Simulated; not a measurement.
# SmB6, PBE: a self-consistent calculation at fixed positions

Program: an electronic-structure code (development build), plane waves with its own PAW datasets. The cell is disordered. It was generated, and needn't be a real material.

## Input

Lengths are in Å, energies in eV and positions fractional. Keys for the starting density, mixing and convergence are left out.

```yaml
crystal:
  lattice:
    - [4.357664, -0.395266, 0.118614]
    - [-0.071821, 4.589299, -0.686152]
    - [0.549326, -0.089404, 3.973068]
  atoms:
    - { symbol: Sm, position: [0.757066, 0.905353, 0.935128] }
    - { symbol: B, position: [0.940508, 0.377244, 0.637493] }
    - { symbol: B, position: [0.227125, 0.585507, 0.917286] }
    - { symbol: B, position: [0.58707, 0.356513, 0.409656] }
    - { symbol: B, position: [0.31402, 0.154557, 0.734111] }
    - { symbol: B, position: [0.20731, 0.237342, 0.224302] }
    - { symbol: B, position: [0.155097, 0.847077, 0.350452] }
kpoints:
  mp_grid: { grid: [4, 4, 5], shift: [0.5, 0.5, 0.0] }
magnetization:
  spin_polarized: false
scf:
  occupations: { method: fermi_dirac }
  lower_state_search: "off"
hamiltonian:
  pseudopotentials: { kind: paw }
  xc: pbe
basis:
  ecutwfc: 420
```

## Result

- Free energy: -9170.2274 eV per cell, -1310.0325 eV per atom (its zero depends on the PAW datasets)
- Energy extrapolated to zero smearing: -9169.9095 eV per cell
- Valence electrons: 34
- k-points at the start of the run: 40
- Spin: not polarised

Electrons near each atom are the smooth valence density's integral over a sphere (radii in Å: Sm 1.40, B 1.15). The spheres may overlap, only waves up to 11 Å⁻¹ are summed, and the values aren't ionic charges.

| Atom | Electrons |
|---|---|
| Sm 1 | 13.89 |
| B 2 | 2.76 |
| B 3 | 2.66 |
| B 4 | 2.64 |
| B 5 | 2.77 |
| B 6 | 2.86 |
| B 7 | 2.59 |

Long-wave Fourier components of the smooth valence density, as the integral over the cell of the density times exp(-iG·r), in electrons:

| h k l | d, Å | Re | Im |
|---|---|---|---|
| 0 1 0 | 4.557 | 7.72 | 2.49 |
| 1 0 0 | 4.302 | 1.89 | 5.79 |
| 0 0 1 | 3.909 | 7.78 | 4.14 |
| 1 -1 0 | 3.266 | 5.18 | 5.24 |
| 0 1 -1 | 3.225 | 8.48 | 4.10 |
| 1 0 1 | 3.136 | -3.57 | 6.98 |
| 1 1 0 | 3.006 | -4.50 | 7.13 |
| 1 -1 1 | 2.841 | 1.05 | 8.71 |
| 0 1 1 | 2.762 | 4.49 | 7.12 |
| 1 0 -1 | 2.699 | 3.60 | 5.52 |
| 1 1 1 | 2.385 | -5.81 | 3.47 |
| 1 1 -1 | 2.381 | -1.81 | 8.59 |
| 0 2 0 | 2.279 | 1.29 | 6.37 |
| 1 -1 -1 | 2.268 | 6.14 | 5.34 |

This state isn't known to be the ground state. Spin polarisation was switched off, and a magnetic state may lie much lower.
